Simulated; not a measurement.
# La2Cu8As5Bi, a composed functional: a self-consistent calculation at fixed positions

Program: an electronic-structure code (development build), plane waves with its own PAW datasets. The cell is a crystal's, with a point defect. It was generated, and needn't be a real material.

## Input

Lengths are in Å, energies in eV and positions fractional. Keys for the starting density, mixing and convergence are left out.

```yaml
crystal:
  lattice:
    - [5.853062, 0.007494, -0.148333]
    - [0.007494, 5.835718, -0.070242]
    - [-0.188438, -0.089233, 7.624043]
  atoms:
    - { symbol: La, position: [0.2513, 0.250049, 0.025547] }
    - { symbol: La, position: [0.751749, 0.732797, 0.96471] }
    - { symbol: Cu, position: [0.494124, 0.011234, 0.680046] }
    - { symbol: Cu, position: [0.483676, 0.475214, 0.695463] }
    - { symbol: Cu, position: [0.021978, 0.45582, 0.661304] }
    - { symbol: Cu, position: [0.026641, 0.005126, 0.685076] }
    - { symbol: Cu, position: [0.971657, 0.973402, 0.312249] }
    - { symbol: Cu, position: [0.978671, 0.521407, 0.323976] }
    - { symbol: Cu, position: [0.532581, 0.514901, 0.33827] }
    - { symbol: Cu, position: [0.512983, 0.98004, 0.29718] }
    - { symbol: As, position: [0.774205, 0.272574, 0.832215] }
    - { symbol: Bi, position: [0.232799, 0.782829, 0.844445] }
    - { symbol: As, position: [0.236221, 0.744461, 0.160818] }
    - { symbol: As, position: [0.731765, 0.24869, 0.148352] }
    - { symbol: As, position: [0.229274, 0.259838, 0.481623] }
    - { symbol: As, position: [0.73614, 0.720458, 0.524706] }
kpoints:
  mp_grid: { grid: [3, 3, 3], shift: [0.0, 0.0, 0.0] }
magnetization:
  spin_polarized: false
scf:
  occupations: { method: tetrahedron }
  lower_state_search: "off"
hamiltonian:
  pseudopotentials: { kind: paw }
  xc: { exchange: { pbe: 0.26, rpbe: 0.74 }, correlation: pbe }
basis:
  ecutwfc: 420
```

## Result

- Free energy: -102256.6261 eV per cell, -6391.0391 eV per atom (its zero depends on the PAW datasets)
- Valence electrons: 264
- k-points at the start of the run: 14
- Spin: not polarised

Electrons near each atom are the smooth valence density's integral over a sphere (radii in Å: La 1.40, Cu 1.40, As 1.40, Bi 1.40). The spheres may overlap, only waves up to 11 Å⁻¹ are summed, and the values aren't ionic charges.

| Atom | Electrons |
|---|---|
| La 1 | 8.40 |
| La 2 | 8.42 |
| Cu 3 | 18.76 |
| Cu 4 | 18.89 |
| Cu 5 | 19.11 |
| Cu 6 | 19.18 |
| Cu 7 | 18.69 |
| Cu 8 | 18.86 |
| Cu 9 | 18.90 |
| Cu 10 | 18.72 |
| As 11 | 14.54 |
| Bi 12 | 13.64 |
| As 13 | 14.57 |
| As 14 | 14.42 |
| As 15 | 14.48 |
| As 16 | 14.54 |

Long-wave Fourier components of the smooth valence density, as its integral over the cell times exp(-iG·r), in electrons:

| h k l | d, Å | Re | Im |
|---|---|---|---|
| 0 0 1 | 7.615 | -40.0 | 1.09 |
| 1 0 0 | 5.848 | 3.24 | 3.52 |
| 0 1 0 | 5.835 | -3.17 | -1.51 |
| 1 0 -1 | 4.754 | -9.67 | -1.36 |
| 0 1 -1 | 4.685 | -4.12 | 0.58 |
| 0 1 1 | 4.579 | 20.1 | -0.87 |
| 1 0 1 | 4.530 | 5.58 | 0.18 |
| 1 1 0 | 4.134 | 7.26 | -6.94 |
| 1 -1 0 | 4.127 | -7.46 | -5.54 |
| 0 0 2 | 3.808 | -67.0 | -3.67 |
| 1 1 -1 | 3.715 | 29.3 | 2.42 |
| 1 -1 -1 | 3.657 | -33.4 | -9.33 |
| 1 -1 1 | 3.600 | -36.5 | 1.19 |
| 1 1 1 | 3.556 | 43.2 | 5.76 |

This state isn't known to be the ground state.
